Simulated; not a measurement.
# TbSr, PBE: a self-consistent calculation at fixed positions

Program: an electronic-structure code (development build), plane waves with its own PAW datasets. The cell is a known structure type with other elements put in, at an estimated volume. It was generated, and needn't be a real material.

## Input

Lengths are in Å, energies in eV and positions fractional. Keys for the starting density, mixing and convergence are left out.

```yaml
crystal:
  lattice:
    - [0.0, 2.96880201, 2.96880201]
    - [2.96880201, 0.0, 2.96880201]
    - [2.96880201, 2.96880201, 0.0]
  atoms:
    - { symbol: Tb, position: [0.0, 0.0, 0.0], spin: 6, spin_axis: [1.0, 0.0, 0.0] }
    - { symbol: Sr, position: [0.5, 0.5, 0.5] }
kpoints:
  mp_grid: { grid: [5, 5, 5], shift: [0.0, 0.0, 0.0] }
magnetization:
  noncollinear: true
  spin_orbit: false
  spin_spiral: { q: [0.139, -0.012, -0.215] }
scf:
  occupations: { method: fermi_dirac }
hamiltonian:
  pseudopotentials: { kind: paw }
  xc: pbe
basis:
  ecutwfc: 420
```

## Result

- Free energy: -13485.3002 eV per cell, -6742.6501 eV per atom (its zero depends on the PAW datasets)
- Energy extrapolated to zero smearing: -13485.1881 eV per cell
- Valence electrons: 29
- k-points at the start of the run: 63
- Spin: spinor wavefunctions

Electrons near each atom are the smooth valence density's integral over a sphere (radii in Å: Tb 1.40, Sr 1.40). The spheres may overlap, only waves up to 11 Å⁻¹ are summed, and the values aren't ionic charges. The spin moments are the program's own, under a smooth weight round each atom that overlaps its neighbours', so an atom can show some of a neighbour's spin and they needn't add up to the total. Each is in the spiral's frame at its atom.

| Atom | Electrons | Spin moment (x, y, z), μB |
|---|---|---|
| Tb 1 | 17.03 | 5.50, 0.00, 0.00 |
| Sr 2 | 8.41 | 0.01, 0.00, 0.00 |

Long-wave Fourier components of the smooth valence density, as its integral over the cell times exp(-iG·r), in electrons:

| h k l | d, Å | Re | Im |
|---|---|---|---|
| 1 1 1 | 3.428 | 7.35 | 0.00 |
| 0 0 1 | 3.428 | 7.35 | 0.00 |
| 0 1 0 | 3.428 | 7.35 | 0.00 |
| 1 0 0 | 3.428 | 7.35 | 0.00 |
| 0 1 1 | 2.969 | 15.8 | 0.00 |
| 1 0 1 | 2.969 | 15.8 | 0.00 |
| 1 1 0 | 2.969 | 15.8 | 0.00 |
| 1 2 1 | 2.099 | 10.8 | 0.00 |
| 2 1 1 | 2.099 | 10.8 | 0.00 |
| 0 1 -1 | 2.099 | 10.8 | 0.00 |
| 1 0 -1 | 2.099 | 10.8 | 0.00 |
| 1 1 2 | 2.099 | 10.8 | 0.00 |
| 1 -1 0 | 2.099 | 10.8 | 0.00 |
| 0 1 2 | 1.790 | 4.84 | 0.00 |

This state isn't known to be the ground state. An open f shell has many self-consistent states, and a run often ends in a higher one.
